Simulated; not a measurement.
# Cl2O2Gd2, a composed functional: a self-consistent calculation at fixed positions

Program: an electronic-structure code (development build), plane waves with its own PAW datasets. The cell is a known structure type with other elements put in, at an estimated volume. It was generated, and needn't be a real material.

## Input

Lengths are in Å, energies in eV and positions fractional. Keys for the starting density, mixing and convergence are left out.

```yaml
crystal:
  lattice:
    - [4.030468, 0.0, 0.0]
    - [0.0, 4.030468, 0.0]
    - [0.0, 0.0, 6.831643]
  atoms:
    - { symbol: Cl, position: [0.0, 0.5, 0.635] }
    - { symbol: Cl, position: [0.5, 0.0, 0.365] }
    - { symbol: O, position: [0.0, 0.0, 0.0] }
    - { symbol: O, position: [0.5, 0.5, 0.0] }
    - { symbol: Gd, position: [0.0, 0.5, 0.18], spin: 7.0 }
    - { symbol: Gd, position: [0.5, 0.0, 0.82], spin: -7.0 }
kpoints:
  mp_grid: { grid: [3, 3, 2], shift: [0, 0, 0] }
magnetization:
  spin_polarized: true
scf:
  occupations: { method: fermi_dirac, width: 0.0821 }
hamiltonian:
  pseudopotentials: { kind: paw }
  xc: { exchange: pbesol, correlation: pbesol, exx: { coeff: 0.244 } }
basis:
  ecutwfc: 420
```

## Result

The hybrid ran on the mesh above. Its free energy and density were then corrected to a 5×5×3 mesh, by adding the change that a PBEsol run showed between the two meshes.

- Free energy: -21787.7580 eV per cell, -3631.2930 eV per atom (its zero depends on the PAW datasets)
- Valence electrons: 62
- k-points at the start of the run: 6
- Spin: collinear
- Total spin moment of the cell: about 0.0 μB

Electrons near each atom are the smooth valence density's integral over a sphere (radii in Å: Cl 1.28, O 0.95, Gd 1.40). The spheres may overlap, only waves up to 11 Å⁻¹ are summed, and the values aren't ionic charges. The spin moments are the program's own, from other spheres that don't overlap.

| Atom | Electrons | Spin moment, μB |
|---|---|---|
| Cl 1 | 6.24 | 0.00 |
| Cl 2 | 6.24 | 0.00 |
| O 3 | 5.71 | 0.00 |
| O 4 | 5.71 | 0.00 |
| Gd 5 | 15.57 | 6.90 |
| Gd 6 | 15.57 | -6.90 |

Long-wave Fourier components of the smooth valence density, as its integral over the cell times exp(-iG·r), in electrons:

| h k l | d, Å | Re | Im |
|---|---|---|---|
| 0 0 1 | 6.832 | 16.8 | 0.00 |
| 0 1 1 | 3.471 | 0.00 | 14.6 |
| 0 1 -1 | 3.471 | 0.00 | -14.6 |
| 1 0 1 | 3.471 | 0.00 | -14.6 |
| 1 0 -1 | 3.471 | 0.00 | 14.6 |
| 0 0 2 | 3.416 | -5.65 | 0.00 |
| 1 1 0 | 2.850 | -17.5 | 0.00 |
| 1 -1 0 | 2.850 | -17.5 | 0.00 |
| 1 1 1 | 2.630 | 4.28 | 0.00 |
| 1 1 -1 | 2.630 | 4.28 | 0.00 |
| 1 -1 1 | 2.630 | 4.28 | 0.00 |
| 1 -1 -1 | 2.630 | 4.28 | 0.00 |
| 0 1 2 | 2.606 | 0.00 | 19.6 |
| 0 1 -2 | 2.606 | 0.00 | -19.6 |

This state isn't known to be the ground state.
